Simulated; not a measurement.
# Na2Nd4Sb2, PBE +U: a self-consistent calculation at fixed positions

Program: an electronic-structure code (development build), plane waves with its own PAW datasets. The cell is a known structure type with other elements put in, at an estimated volume. It was generated, and needn't be a real material.

## Input

Lengths are in Å, energies in eV and positions fractional. Keys for the starting density, mixing and convergence are left out.

```yaml
crystal:
  lattice:
    - [6.28342458, 0.0, 0.0]
    - [-0.00767609, 6.2801903, 0.0]
    - [-2.9328538, -2.93879515, 6.08555251]
  atoms:
    - { symbol: Na, position: [0.3684, 0.6338, 0.7495], spin: 0.0 }
    - { symbol: Na, position: [0.6316, 0.3662, 0.2505], spin: 0.0 }
    - { symbol: Nd, position: [0.3091, 0.1319, 0.7399], spin: 3.0 }
    - { symbol: Nd, position: [0.6909, 0.8681, 0.2601], spin: 3.0 }
    - { symbol: Sb, position: [0.10271, 0.89721, 0.25], spin: 0.0 }
    - { symbol: Sb, position: [0.89729, 0.10279, 0.75], spin: 0.0 }
    - { symbol: Nd, position: [0.1319, 0.3093, 0.2406], spin: 3.0 }
    - { symbol: Nd, position: [0.8681, 0.6907, 0.7594], spin: 3.0 }
kpoints:
  mp_grid: { grid: [3, 3, 3], shift: [0.0, 0.5, 0.5] }
magnetization:
  spin_polarized: true
scf:
  occupations: { method: gaussian, width: 0.0197 }
hamiltonian:
  pseudopotentials: { kind: paw }
  xc: pbe
  hubbard:
    projectors: all-electron-ortho-atomic
    sites: [{ species: Nd, l: f, u_eff: 6.6 }]
basis:
  ecutwfc: 420
```

## Result

- Free energy: -45260.3663 eV per cell, -5657.5458 eV per atom (its zero depends on the PAW datasets)
- Energy extrapolated to zero smearing: -45260.3659 eV per cell
- Valence electrons: 104
- k-points at the start of the run: 14 (the crystal's symmetry wasn't imposed)
- Spin: collinear
- Total spin moment of the cell: about 13.5 μB

Electrons near each atom are the smooth valence density's integral over a sphere (radii in Å: Na 1.40, Nd 1.40, Sb 1.40). The spheres may overlap, only waves up to 11 Å⁻¹ are summed, and the values aren't ionic charges. The spin moments are the program's own, from other spheres that don't overlap.

| Atom | Electrons | Spin moment, μB |
|---|---|---|
| Na 1 | 8.50 | 0.04 |
| Na 2 | 8.50 | 0.04 |
| Nd 3 | 11.60 | 3.02 |
| Nd 4 | 11.60 | 3.02 |
| Sb 5 | 13.53 | -0.03 |
| Sb 6 | 13.53 | -0.03 |
| Nd 7 | 11.60 | 3.02 |
| Nd 8 | 11.60 | 3.02 |

Long-wave Fourier components of the smooth valence density, as its integral over the cell times exp(-iG·r), in electrons:

| h k l | d, Å | Re | Im |
|---|---|---|---|
| 0 0 1 | 6.086 | -0.14 | 0.00 |
| 1 0 0 | 5.659 | 16.4 | 0.00 |
| 0 1 0 | 5.655 | 16.5 | 0.00 |
| 1 0 -1 | 5.506 | 0.61 | 0.00 |
| 0 1 -1 | 5.505 | -0.45 | 0.00 |
| 1 -1 0 | 4.445 | 21.7 | 0.00 |
| 1 1 -1 | 4.434 | -0.21 | 0.00 |
| 1 1 0 | 3.667 | 4.99 | 0.00 |
| 1 -1 1 | 3.590 | -5.55 | 0.00 |
| 1 -1 -1 | 3.588 | 5.51 | 0.00 |
| 1 1 -2 | 3.506 | -4.41 | 0.00 |
| 1 0 1 | 3.461 | 2.25 | 0.00 |
| 0 1 1 | 3.460 | -2.36 | 0.00 |
| 0 1 -2 | 3.357 | -7.95 | 0.00 |

This state isn't known to be the ground state. An open f shell has many self-consistent states, and a run often ends in a higher one.
